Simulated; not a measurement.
# YSi2Ni2, r2SCAN: a self-consistent calculation at fixed positions

Program: an electronic-structure code (development build), plane waves with its own PAW datasets. The cell is a known structure type with other elements put in, then strained and with its atoms displaced. It was generated, and needn't be a real material.

## Input

Lengths are in Å, energies in eV and positions fractional. Keys for the starting density, mixing and convergence are left out.

```yaml
crystal:
  lattice:
    - [0.008529, 3.799416, 0.010568]
    - [3.796873, 0.008529, -0.018309]
    - [1.924971, 1.891119, -4.626069]
  atoms:
    - { symbol: "Y", position: [0.992256, 0.997559, 0.001055] }
    - { symbol: Si, position: [0.378145, 0.381525, 0.253762] }
    - { symbol: Si, position: [0.630669, 0.632993, 0.747917] }
    - { symbol: Ni, position: [0.737725, 0.264916, 0.501146] }
    - { symbol: Ni, position: [0.234391, 0.74353, 0.508055] }
kpoints:
  mp_grid: { grid: [5, 5, 4], shift: [0.5, 0.0, 0.0] }
magnetization:
  spin_polarized: false
scf:
  occupations: { method: fermi_dirac }
  lower_state_search: "off"
hamiltonian:
  pseudopotentials: { kind: paw }
  xc: r2scan
basis:
  ecutwfc: 500
```

## Result

- Free energy: -16832.4053 eV per cell, -3366.4811 eV per atom (its zero depends on the PAW datasets)
- Energy extrapolated to zero smearing: -16832.3616 eV per cell
- Valence electrons: 55
- k-points at the start of the run: 51
- Spin: not polarised

Electrons near each atom are the smooth valence density's integral over a sphere (radii in Å: Y 1.40, Si 1.40, Ni 1.38). The spheres may overlap, only waves up to 11 Å⁻¹ are summed, and the values aren't ionic charges.

| Atom | Electrons |
|---|---|
| Y 1 | 9.11 |
| Si 2 | 4.19 |
| Si 3 | 4.25 |
| Ni 4 | 18.45 |
| Ni 5 | 18.45 |

Long-wave Fourier components of the smooth valence density, as its integral over the cell times exp(-iG·r), in electrons:

| h k l | d, Å | Re | Im |
|---|---|---|---|
| 0 0 1 | 4.622 | -24.1 | 0.87 |
| 0 1 1 | 3.524 | 5.32 | 0.10 |
| 1 0 0 | 3.521 | 4.27 | 0.40 |
| 1 0 1 | 3.507 | 4.29 | 0.36 |
| 0 1 0 | 3.500 | 1.97 | 0.26 |
| 1 1 1 | 2.692 | -19.7 | -0.72 |
| 1 -1 0 | 2.679 | -19.5 | -2.78 |
| 0 1 2 | 2.404 | 4.00 | 0.02 |
| 1 0 -1 | 2.400 | 3.77 | 0.10 |
| 1 0 2 | 2.387 | 3.69 | 0.08 |
| 0 1 -1 | 2.381 | 6.58 | 0.06 |
| 1 -1 -1 | 2.329 | 27.0 | 3.52 |
| 1 1 2 | 2.329 | 27.2 | 0.28 |
| 1 1 0 | 2.323 | 27.0 | 1.67 |

This state isn't known to be the ground state.
